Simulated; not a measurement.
# Ba2Mn2As2F2, PBEsol with spin-orbit coupling: a self-consistent calculation at fixed positions

Program: an electronic-structure code (development build), plane waves with its own PAW datasets. The cell is a known structure type with other elements put in, then strained and with its atoms displaced. It was generated, and needn't be a real material.

## Input

Lengths are in Å, energies in eV and positions fractional. Keys for the starting density, mixing and convergence are left out.

```yaml
crystal:
  lattice:
    - [4.24019, -0.004091, 0.001788]
    - [-0.004091, 4.235284, -0.001691]
    - [0.004065, -0.003845, 9.644887]
  atoms:
    - { symbol: Ba, position: [0.248741, 0.260254, 0.333128] }
    - { symbol: Ba, position: [0.752812, 0.732767, 0.675164] }
    - { symbol: Mn, position: [0.23847, 0.759024, 0.998124], spin: 4.5, spin_axis: [0.00042, -0.0004, 1.0] }
    - { symbol: Mn, position: [0.761057, 0.248009, 0.002246], spin: -4.5, spin_axis: [0.00042, -0.0004, 1.0] }
    - { symbol: As, position: [0.748887, 0.764733, 0.14557] }
    - { symbol: As, position: [0.259412, 0.245157, 0.859055] }
    - { symbol: F, position: [0.228634, 0.770319, 0.502936] }
    - { symbol: F, position: [0.768174, 0.254194, 0.496312] }
kpoints:
  mp_grid: { grid: [4, 4, 2], shift: [0.0, 0.0, 0.0] }
magnetization:
  noncollinear: true
  spin_orbit: true
scf:
  occupations: { method: cold, width: 0.0216 }
hamiltonian:
  pseudopotentials: { kind: paw_fr }
  xc: pbesol
basis:
  ecutwfc: 420
```

## Result

- Free energy: -30708.5665 eV per cell, -3838.5708 eV per atom (its zero depends on the PAW datasets)
- Energy extrapolated to zero smearing: -30708.5665 eV per cell
- Valence electrons: 94
- k-points at the start of the run: 32
- Spin: spinor wavefunctions
- Total spin moment of the cell: about (0.0, 0.0, 0.0) μB

Electrons near each atom are the smooth valence density's integral over a sphere (radii in Å: Ba 1.40, Mn 1.40, As 1.40, F 0.96). The spheres may overlap, only waves up to 11 Å⁻¹ are summed, and the values aren't ionic charges. The spin moments are the program's own, under a smooth weight round each atom that overlaps its neighbours', so an atom can show some of a neighbour's spin and they needn't add up to the total.

| Atom | Electrons | Spin moment (x, y, z), μB |
|---|---|---|
| Ba 1 | 7.35 | 0.00, 0.00, 0.00 |
| Ba 2 | 7.34 | 0.00, 0.00, 0.00 |
| Mn 3 | 14.32 | 0.06, 0.27, 3.31 |
| Mn 4 | 14.32 | -0.06, -0.27, -3.31 |
| As 5 | 14.25 | 0.00, 0.00, 0.00 |
| As 6 | 14.28 | 0.00, 0.00, 0.00 |
| F 7 | 6.68 | 0.00, 0.00, 0.00 |
| F 8 | 6.68 | 0.00, 0.00, 0.00 |

Long-wave Fourier components of the smooth valence density, as its integral over the cell times exp(-iG·r), in electrons:

| h k l | d, Å | Re | Im |
|---|---|---|---|
| 0 0 1 | 9.645 | 24.5 | -0.12 |
| 0 0 2 | 4.822 | 25.8 | 0.54 |
| 1 0 0 | 4.240 | 2.66 | 0.03 |
| 0 1 0 | 4.235 | 2.03 | -0.14 |
| 1 0 1 | 3.883 | 9.63 | -0.46 |
| 1 0 -1 | 3.880 | -10.4 | 0.40 |
| 0 1 -1 | 3.879 | -7.42 | 0.74 |
| 0 1 1 | 3.877 | 10.4 | -0.78 |
| 0 0 3 | 3.215 | -1.31 | 0.07 |
| 1 0 2 | 3.186 | 29.9 | -1.47 |
| 0 1 -2 | 3.183 | -25.2 | -0.42 |
| 1 0 -2 | 3.183 | -23.8 | -0.34 |
| 0 1 2 | 3.181 | 28.0 | -1.49 |
| 1 -1 0 | 2.999 | -4.41 | -1.52 |

This state isn't known to be the ground state.
